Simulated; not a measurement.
# ReN2F6Cd3Tl, PBE: a self-consistent calculation at fixed positions

Program: an electronic-structure code (development build), plane waves with its own PAW datasets. The cell is a stack of two films. It was generated, and needn't be a real material.

## Input

Lengths are in Å, energies in eV and positions fractional. Keys for the starting density, mixing and convergence are left out.

```yaml
crystal:
  lattice:
    - [5.187448, -0.009951, 0.001697]
    - [0.008693, -4.515065, 0.056929]
    - [0.00338, -0.129792, 10.362543]
  atoms:
    - { symbol: Re, position: [0.812033, 0.007642, 0.280038] }
    - { symbol: "N", position: [0.319946, 0.697352, 0.092614] }
    - { symbol: "N", position: [0.324892, 0.304918, 0.478883] }
    - { symbol: F, position: [0.055284, 0.23524, 0.193803] }
    - { symbol: F, position: [0.819773, 0.230703, 0.467804] }
    - { symbol: F, position: [0.589237, 0.244651, 0.195295] }
    - { symbol: F, position: [0.060894, 0.775752, 0.375124] }
    - { symbol: F, position: [0.821338, 0.771381, 0.105314] }
    - { symbol: F, position: [0.589667, 0.762243, 0.37227] }
    - { symbol: Cd, position: [0.680959, 0.108758, 0.875877] }
    - { symbol: Cd, position: [0.679722, 0.60959, 0.695759] }
    - { symbol: Cd, position: [0.188182, 0.120786, 0.692232] }
    - { symbol: Tl, position: [0.179554, 0.604557, 0.875055] }
kpoints:
  mp_grid: { grid: [4, 4, 2], shift: [0.5, 0.0, 0.5] }
magnetization:
  spin_polarized: false
scf:
  occupations: { method: fermi_dirac }
  lower_state_search: "off"
hamiltonian:
  pseudopotentials: { kind: paw }
  xc: pbe
basis:
  ecutwfc: 420
```

## Result

- Free energy: -52678.4934 eV per cell, -4052.1918 eV per atom (its zero depends on the PAW datasets)
- Energy extrapolated to zero smearing: -52678.2394 eV per cell
- Valence electrons: 140
- k-points at the start of the run: 16
- Spin: not polarised

Electrons near each atom are the smooth valence density's integral over a sphere (radii in Å: Re 1.40, N 1.02, F 0.96, Cd 1.40, Tl 1.40). The spheres may overlap, only waves up to 11 Å⁻¹ are summed, and the values aren't ionic charges.

| Atom | Electrons |
|---|---|
| Re 1 | 14.36 |
| N 2 | 4.16 |
| N 3 | 4.13 |
| F 4 | 6.71 |
| F 5 | 6.57 |
| F 6 | 6.75 |
| F 7 | 6.67 |
| F 8 | 6.59 |
| F 9 | 6.70 |
| Cd 10 | 18.58 |
| Cd 11 | 18.58 |
| Cd 12 | 18.63 |
| Tl 13 | 11.26 |

Long-wave Fourier components of the smooth valence density, as its integral over the cell times exp(-iG·r), in electrons:

| h k l | d, Å | Re | Im |
|---|---|---|---|
| 0 0 1 | 10.360 | -0.66 | 12.7 |
| 1 0 0 | 5.187 | 3.56 | 22.6 |
| 0 0 2 | 5.180 | -33.4 | 7.52 |
| 1 0 1 | 4.639 | 6.74 | -6.54 |
| 1 0 -1 | 4.637 | -12.6 | 10.9 |
| 0 1 0 | 4.514 | 16.3 | -5.96 |
| 0 1 1 | 4.177 | 5.92 | -6.34 |
| 0 1 -1 | 4.101 | -3.52 | 11.1 |
| 1 0 2 | 3.667 | -11.8 | -9.05 |
| 1 0 -2 | 3.664 | 7.35 | -5.90 |
| 0 0 3 | 3.453 | 1.56 | -6.87 |
| 0 1 2 | 3.446 | -12.0 | 13.1 |
| 1 1 0 | 3.412 | 3.00 | 5.44 |
| 1 -1 0 | 3.399 | 11.6 | 9.34 |

This state isn't known to be the ground state.
